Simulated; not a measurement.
# Ba2Zn2S2O2, a composed functional: a self-consistent calculation at fixed positions

Program: an electronic-structure code (development build), plane waves with its own PAW datasets. The cell is a known structure type with other elements put in, at an estimated volume, with no exact symmetry. It was generated, and needn't be a real material.

## Input

Lengths are in Å, energies in eV and positions fractional. Keys for the starting density, mixing and convergence are left out.

```yaml
crystal:
  lattice:
    - [3.89293592, 0.03625385, -0.04724525]
    - [1.88765704, -6.25791547, 0.11673921]
    - [0.07295051, 0.13360116, -5.99903267]
  atoms:
    - { symbol: Ba, position: [0.407533, 0.215538, 0.762271] }
    - { symbol: Ba, position: [0.60191, 0.787532, 0.261545] }
    - { symbol: Zn, position: [0.105173, 0.813984, 0.754322] }
    - { symbol: Zn, position: [0.881781, 0.206245, 0.247214] }
    - { symbol: S, position: [0.690779, 0.603002, 0.750174] }
    - { symbol: S, position: [0.310074, 0.394697, 0.253757] }
    - { symbol: O, position: [0.003232, 0.986672, 0.006668] }
    - { symbol: O, position: [0.982273, 0.995899, 0.507301] }
kpoints:
  mp_grid: { grid: [5, 3, 3], shift: [0.0, 0.5, 0.0] }
magnetization:
  spin_polarized: false
scf:
  occupations: { method: fermi_dirac }
  lower_state_search: "off"
hamiltonian:
  pseudopotentials: { kind: paw }
  xc:
    exchange: { pbe: { weight: 1.0, kappa: 1.239, mu: 0.1052 } }
    correlation: pbesol
basis:
  ecutwfc: 420
```

## Result

- Free energy: -21127.7480 eV per cell, -2640.9685 eV per atom (its zero depends on the PAW datasets)
- Energy extrapolated to zero smearing: -21127.7480 eV per cell
- Valence electrons: 68
- k-points at the start of the run: 23
- Spin: not polarised

Electrons near each atom are the smooth valence density's integral over a sphere (radii in Å: Ba 1.40, Zn 1.40, S 1.32, O 0.95). The spheres may overlap, only waves up to 11 Å⁻¹ are summed, and the values aren't ionic charges.

| Atom | Electrons |
|---|---|
| Ba 1 | 7.42 |
| Ba 2 | 7.42 |
| Zn 3 | 12.08 |
| Zn 4 | 11.74 |
| S 5 | 5.40 |
| S 6 | 5.44 |
| O 7 | 5.69 |
| O 8 | 5.64 |

Long-wave Fourier components of the smooth valence density, as the integral over the cell of the density times exp(-iG·r), in electrons:

| h k l | d, Å | Re | Im |
|---|---|---|---|
| 0 1 0 | 6.271 | 13.9 | 0.11 |
| 0 0 1 | 5.993 | 0.39 | 0.04 |
| 0 1 -1 | 4.432 | 12.7 | -1.43 |
| 0 1 1 | 4.240 | -12.3 | 0.66 |
| 1 0 0 | 3.736 | 13.7 | 1.29 |
| 1 1 0 | 3.698 | 17.0 | 0.92 |
| 1 0 1 | 3.223 | 10.4 | -0.57 |
| 1 1 1 | 3.161 | -7.76 | 0.44 |
| 0 2 0 | 3.135 | -9.27 | 2.87 |
| 1 1 -1 | 3.134 | 8.50 | -0.44 |
| 1 0 -1 | 3.120 | -9.61 | -1.28 |
| 0 0 2 | 2.997 | -19.7 | 0.49 |
| 1 -1 0 | 2.874 | 9.60 | -0.79 |
| 0 2 -1 | 2.830 | 2.35 | -1.03 |

This state isn't known to be the ground state.
